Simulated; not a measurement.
# LaO6N3Ga, r2SCAN: a self-consistent calculation at fixed positions

Program: an electronic-structure code (development build), plane waves with its own PAW datasets. The cell is a crystal's, with a point defect. It was generated, and needn't be a real material.

## Input

Lengths are in Å, energies in eV and positions fractional. Keys for the starting density, mixing and convergence are left out.

```yaml
crystal:
  lattice:
    - [5.620024, 3.226941, 1.436984]
    - [-5.616126, 3.227375, 1.420839]
    - [0.002325, -6.472179, 1.469038]
  atoms:
    - { symbol: La, position: [0.264367, 0.28015, 0.263748] }
    - { symbol: O, position: [0.536688, 0.143543, 0.133802] }
    - { symbol: O, position: [0.176561, 0.572385, 0.16547] }
    - { symbol: O, position: [0.124687, 0.142272, 0.532902] }
    - { symbol: O, position: [0.611335, 0.866921, 0.861396] }
    - { symbol: O, position: [0.845548, 0.599798, 0.851774] }
    - { symbol: O, position: [0.8949, 0.882872, 0.63789] }
    - { symbol: "N", position: [0.424037, 0.905374, 0.896155] }
    - { symbol: "N", position: [0.88386, 0.434938, 0.898477] }
    - { symbol: "N", position: [0.899952, 0.892363, 0.429474] }
    - { symbol: Ga, position: [0.610357, 0.943841, 0.295308] }
kpoints:
  mp_grid: { grid: [5, 5, 5], shift: [0.5, 0.0, 0.0] }
magnetization:
  spin_polarized: false
scf:
  occupations: { method: fermi_dirac }
  lower_state_search: "off"
hamiltonian:
  pseudopotentials: { kind: paw }
  xc: r2scan
total_charge: -1
basis:
  ecutwfc: 500
```

## Result

- Free energy: -14603.6958 eV per cell, -1327.6087 eV per atom (its zero depends on the PAW datasets)
- Energy extrapolated to zero smearing: -14603.6239 eV per cell
- Valence electrons: 76
- k-points at the start of the run: 63
- Spin: not polarised

Electrons near each atom are the smooth valence density's integral over a sphere (radii in Å: La 1.40, O 0.95, N 1.02, Ga 1.40). The spheres may overlap, only waves up to 11 Å⁻¹ are summed, and the values aren't ionic charges.

| Atom | Electrons |
|---|---|
| La 1 | 8.06 |
| O 2 | 6.20 |
| O 3 | 5.81 |
| O 4 | 6.13 |
| O 5 | 5.72 |
| O 6 | 5.83 |
| O 7 | 5.78 |
| N 8 | 5.91 |
| N 9 | 5.38 |
| N 10 | 5.88 |
| Ga 11 | 12.15 |

Long-wave Fourier components of the smooth valence density, as its integral over the cell times exp(-iG·r), in electrons:

| h k l | d, Å | Re | Im |
|---|---|---|---|
| 1 -1 0 | 5.618 | 0.12 | 9.65 |
| 0 1 -1 | 5.604 | -1.01 | 7.89 |
| 1 0 -1 | 5.604 | 0.61 | -10.3 |
| 0 0 1 | 3.964 | 3.10 | -7.60 |
| 1 0 0 | 3.950 | -2.00 | 7.63 |
| 0 1 0 | 3.943 | 15.8 | 5.51 |
| 1 -1 1 | 3.243 | -9.46 | 1.43 |
| 1 -2 1 | 3.241 | 0.50 | 0.92 |
| 2 -1 -1 | 3.241 | -0.52 | -0.84 |
| 1 -1 -1 | 3.235 | -27.7 | -7.79 |
| 1 1 -2 | 3.233 | -1.14 | 4.19 |
| 1 1 -1 | 3.215 | -22.1 | -9.39 |
| 0 1 -2 | 2.810 | 7.58 | -5.29 |
| 2 -2 0 | 2.809 | 9.35 | -6.29 |

This state isn't known to be the ground state.
